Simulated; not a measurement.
# SbF6K2, a composed functional: a self-consistent calculation at fixed positions

Program: an electronic-structure code (development build), plane waves with its own PAW datasets. The cell is a known structure type with other elements put in, at an estimated volume. It was generated, and needn't be a real material.

## Input

Lengths are in Å, energies in eV and positions fractional. Keys for the starting density, mixing and convergence are left out.

```yaml
crystal:
  lattice:
    - [3.028536, 5.245576, 0.0]
    - [-3.028536, 5.245576, 0.0]
    - [0.0, 0.0, 4.719824]
  atoms:
    - { symbol: Sb, position: [0.0, 0.0, 0.0] }
    - { symbol: F, position: [0.3254, 0.8373, 0.2299] }
    - { symbol: F, position: [0.8373, 0.3254, 0.2299] }
    - { symbol: F, position: [0.8373, 0.8373, 0.2299] }
    - { symbol: F, position: [0.1627, 0.1627, 0.7701] }
    - { symbol: F, position: [0.1627, 0.6746, 0.7701] }
    - { symbol: F, position: [0.6746, 0.1627, 0.7701] }
    - { symbol: K, position: [0.3333, 0.3334, 0.2955] }
    - { symbol: K, position: [0.6667, 0.6666, 0.7045] }
kpoints:
  mp_grid: { grid: [4, 4, 4], shift: [0.0, 0.0, 0.0] }
magnetization:
  spin_polarized: false
scf:
  occupations: { method: gaussian, width: 0.1866 }
  lower_state_search: "off"
hamiltonian:
  pseudopotentials: { kind: paw }
  xc:
    exchange: { pbe: { weight: 1.0, kappa: 1.061, mu: 0.1434 } }
    correlation: { pbe: { weight: 1.0, beta: 0.0658 } }
basis:
  ecutwfc: 420
```

## Result

- Free energy: -14272.8833 eV per cell, -1585.8759 eV per atom (its zero depends on the PAW datasets)
- Energy extrapolated to zero smearing: -14272.8502 eV per cell
- Valence electrons: 75
- k-points at the start of the run: 24
- Spin: not polarised

Electrons near each atom are the smooth valence density's integral over a sphere (radii in Å: Sb 1.40, F 0.96, K 1.40). The spheres may overlap, only waves up to 11 Å⁻¹ are summed, and the values aren't ionic charges.

| Atom | Electrons |
|---|---|
| Sb 1 | 13.53 |
| F 2 | 6.70 |
| F 3 | 6.70 |
| F 4 | 6.70 |
| F 5 | 6.70 |
| F 6 | 6.70 |
| F 7 | 6.70 |
| K 8 | 7.80 |
| K 9 | 7.80 |

Long-wave Fourier components of the smooth valence density, as its integral over the cell times exp(-iG·r), in electrons:

| h k l | d, Å | Re | Im |
|---|---|---|---|
| 0 1 0 | 5.246 | 12.5 | 0.00 |
| 1 1 0 | 5.246 | 12.5 | 0.00 |
| 1 0 0 | 5.246 | 12.5 | 0.00 |
| 0 0 1 | 4.720 | 12.4 | 0.00 |
| 0 1 1 | 3.509 | 12.2 | 0.00 |
| 0 1 -1 | 3.509 | 12.1 | 0.00 |
| 1 0 1 | 3.509 | 12.2 | 0.00 |
| 1 0 -1 | 3.509 | 12.1 | 0.00 |
| 1 1 1 | 3.509 | 12.1 | 0.00 |
| 1 1 -1 | 3.509 | 12.2 | 0.00 |
| 1 2 0 | 3.029 | 7.97 | 0.00 |
| 1 -1 0 | 3.029 | 7.97 | 0.00 |
| 2 1 0 | 3.029 | 7.97 | 0.00 |
| 0 2 0 | 2.623 | -11.7 | 0.00 |

This state isn't known to be the ground state.
